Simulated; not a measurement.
# Zr2Fe2Cl12Se, PBE +U: a self-consistent calculation at fixed positions

Program: an electronic-structure code (development build), plane waves with its own PAW datasets. The cell is a crystal's, with a point defect. It was generated, and needn't be a real material.

## Input

Lengths are in Å, energies in eV and positions fractional. Keys for the starting density, mixing and convergence are left out.

```yaml
crystal:
  lattice:
    - [3.231828, 5.509737, 0.061986]
    - [-3.262536, 5.527467, 0.047482]
    - [0.027207, 0.118558, 11.843508]
  atoms:
    - { symbol: Zr, position: [0.653458, 0.675887, 0.746679] }
    - { symbol: Zr, position: [0.336606, 0.324208, 0.247565] }
    - { symbol: Fe, position: [0.998311, 0.00666, 0.750338], spin: 4.0 }
    - { symbol: Fe, position: [0.99707, 0.993536, 0.24171], spin: 4.0 }
    - { symbol: Cl, position: [0.338956, 0.977952, 0.636076] }
    - { symbol: Cl, position: [0.689999, 0.345072, 0.636384] }
    - { symbol: Cl, position: [0.976192, 0.686356, 0.633373] }
    - { symbol: Cl, position: [0.692681, 0.970849, 0.870868] }
    - { symbol: Cl, position: [0.993303, 0.319615, 0.873608] }
    - { symbol: Cl, position: [0.347763, 0.68048, 0.864906] }
    - { symbol: Cl, position: [0.69055, 0.022763, 0.37045] }
    - { symbol: Cl, position: [0.317852, 0.670594, 0.375996] }
    - { symbol: Cl, position: [0.012881, 0.314796, 0.364357] }
    - { symbol: Cl, position: [0.326225, 0.999957, 0.128307] }
    - { symbol: Cl, position: [0.026659, 0.657878, 0.132245] }
    - { symbol: Cl, position: [0.661725, 0.309002, 0.125779] }
    - { symbol: Se, position: [0.759854, 0.591379, 0.00772] }
kpoints:
  mp_grid: { grid: [3, 3, 2], shift: [0.5, 0.0, 0.0] }
magnetization:
  spin_polarized: true
scf:
  occupations: { method: fermi_dirac, width: 0.0228 }
hamiltonian:
  pseudopotentials: { kind: paw }
  xc: pbe
  hubbard:
    sites: [{ species: Fe, l: d, u_eff: 3.71 }]
    projectors: all-electron-ortho-atomic
basis:
  ecutwfc: 420
```

## Result

- Free energy: -35766.9734 eV per cell, -2103.9396 eV per atom (its zero depends on the PAW datasets)
- Energy extrapolated to zero smearing: -35766.9733 eV per cell
- Valence electrons: 156
- k-points at the start of the run: 10
- Spin: collinear
- Total spin moment of the cell: about 6.0 μB

Electrons near each atom are the smooth valence density's integral over a sphere (radii in Å: Zr 1.40, Fe 1.40, Cl 1.28, Se 1.40). The spheres may overlap, only waves up to 11 Å⁻¹ are summed, and the values aren't ionic charges. The spin moments are the program's own, from other spheres that don't overlap.

| Atom | Electrons | Spin moment, μB |
|---|---|---|
| Zr 1 | 10.08 | 0.01 |
| Zr 2 | 9.87 | -0.10 |
| Fe 3 | 15.04 | 3.42 |
| Fe 4 | 15.02 | 3.50 |
| Cl 5 | 6.27 | 0.01 |
| Cl 6 | 6.26 | 0.02 |
| Cl 7 | 6.25 | 0.03 |
| Cl 8 | 6.27 | -0.02 |
| Cl 9 | 6.29 | -0.10 |
| Cl 10 | 6.30 | 0.01 |
| Cl 11 | 6.23 | 0.03 |
| Cl 12 | 6.18 | 0.02 |
| Cl 13 | 6.22 | 0.02 |
| Cl 14 | 6.23 | 0.01 |
| Cl 15 | 6.31 | -0.03 |
| Cl 16 | 6.29 | -0.03 |
| Se 17 | 14.95 | -0.56 |

Long-wave Fourier components of the smooth valence density, as its integral over the cell times exp(-iG·r), in electrons:

| h k l | d, Å | Re | Im |
|---|---|---|---|
| 0 0 1 | 11.842 | 16.7 | -0.11 |
| 0 0 2 | 5.921 | -38.6 | -3.26 |
| 0 1 0 | 5.611 | 10.3 | 8.51 |
| 1 0 0 | 5.583 | 21.1 | 14.8 |
| 1 1 0 | 5.518 | 13.7 | -12.0 |
| 0 1 1 | 5.082 | -27.5 | 7.14 |
| 1 0 1 | 5.078 | -15.7 | 11.6 |
| 0 1 -1 | 5.058 | 7.05 | 6.13 |
| 1 1 1 | 5.040 | 11.2 | -10.4 |
| 1 0 -1 | 5.023 | 17.2 | 14.1 |
| 1 1 -1 | 4.964 | -27.2 | -10.9 |
| 1 0 2 | 4.091 | -16.1 | 12.3 |
| 0 1 2 | 4.085 | -28.1 | 7.33 |
| 1 1 2 | 4.077 | -26.3 | -9.06 |

This state isn't known to be the ground state.
